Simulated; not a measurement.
# ErSb2Ag2, PBE: a self-consistent calculation at fixed positions

Program: an electronic-structure code (development build), plane waves with its own PAW datasets. The cell is a known structure type with other elements put in, then strained and with its atoms displaced. It was generated, and needn't be a real material.

## Input

Lengths are in Å, energies in eV and positions fractional. Keys for the starting density, mixing and convergence are left out.

```yaml
crystal:
  lattice:
    - [0.071392, 4.301744, -0.022079]
    - [4.259113, 0.071392, -0.05849]
    - [2.241181, 2.21523, -5.578003]
  atoms:
    - { symbol: Er, position: [0.996451, 0.003742, 0.999062] }
    - { symbol: Sb, position: [0.390987, 0.390022, 0.213321] }
    - { symbol: Sb, position: [0.617348, 0.613267, 0.791647] }
    - { symbol: Ag, position: [0.742588, 0.230551, 0.507849] }
    - { symbol: Ag, position: [0.235711, 0.728503, 0.506067] }
kpoints:
  mp_grid: { grid: [5, 5, 3], shift: [0.5, 0.5, 0.5] }
magnetization:
  spin_polarized: false
scf:
  occupations: { method: fermi_dirac }
  lower_state_search: "off"
hamiltonian:
  pseudopotentials: { kind: paw }
  xc: pbe
basis:
  ecutwfc: 420
```

## Result

- Free energy: -40235.1991 eV per cell, -8047.0398 eV per atom (its zero depends on the PAW datasets)
- Energy extrapolated to zero smearing: -40234.9390 eV per cell
- Valence electrons: 90
- k-points at the start of the run: 38
- Spin: not polarised

Electrons near each atom are the smooth valence density's integral over a sphere (radii in Å: Er 1.40, Sb 1.40, Ag 1.40). The spheres may overlap, only waves up to 11 Å⁻¹ are summed, and the values aren't ionic charges.

| Atom | Electrons |
|---|---|
| Er 1 | 20.08 |
| Sb 2 | 13.61 |
| Sb 3 | 13.66 |
| Ag 4 | 18.33 |
| Ag 5 | 18.33 |

Long-wave Fourier components of the smooth valence density, as its integral over the cell times exp(-iG·r), in electrons:

| h k l | d, Å | Re | Im |
|---|---|---|---|
| 0 0 1 | 5.536 | -8.15 | 1.48 |
| 1 0 1 | 4.021 | -1.57 | 1.21 |
| 0 1 1 | 4.009 | -0.27 | 0.18 |
| 1 0 0 | 3.995 | 1.19 | 0.85 |
| 0 1 0 | 3.937 | 0.24 | -0.26 |
| 1 1 1 | 3.076 | 7.47 | -4.81 |
| 1 -1 0 | 2.976 | 7.00 | 1.91 |
| 0 1 2 | 2.827 | 19.8 | -0.43 |
| 1 0 2 | 2.814 | 20.8 | 0.13 |
| 1 0 -1 | 2.787 | 21.0 | 0.11 |
| 0 0 2 | 2.768 | 22.7 | -1.45 |
| 0 1 -1 | 2.752 | 21.0 | -0.36 |
| 1 1 2 | 2.720 | 42.2 | 2.35 |
| 1 1 0 | 2.659 | 38.4 | 4.39 |

This state isn't known to be the ground state.
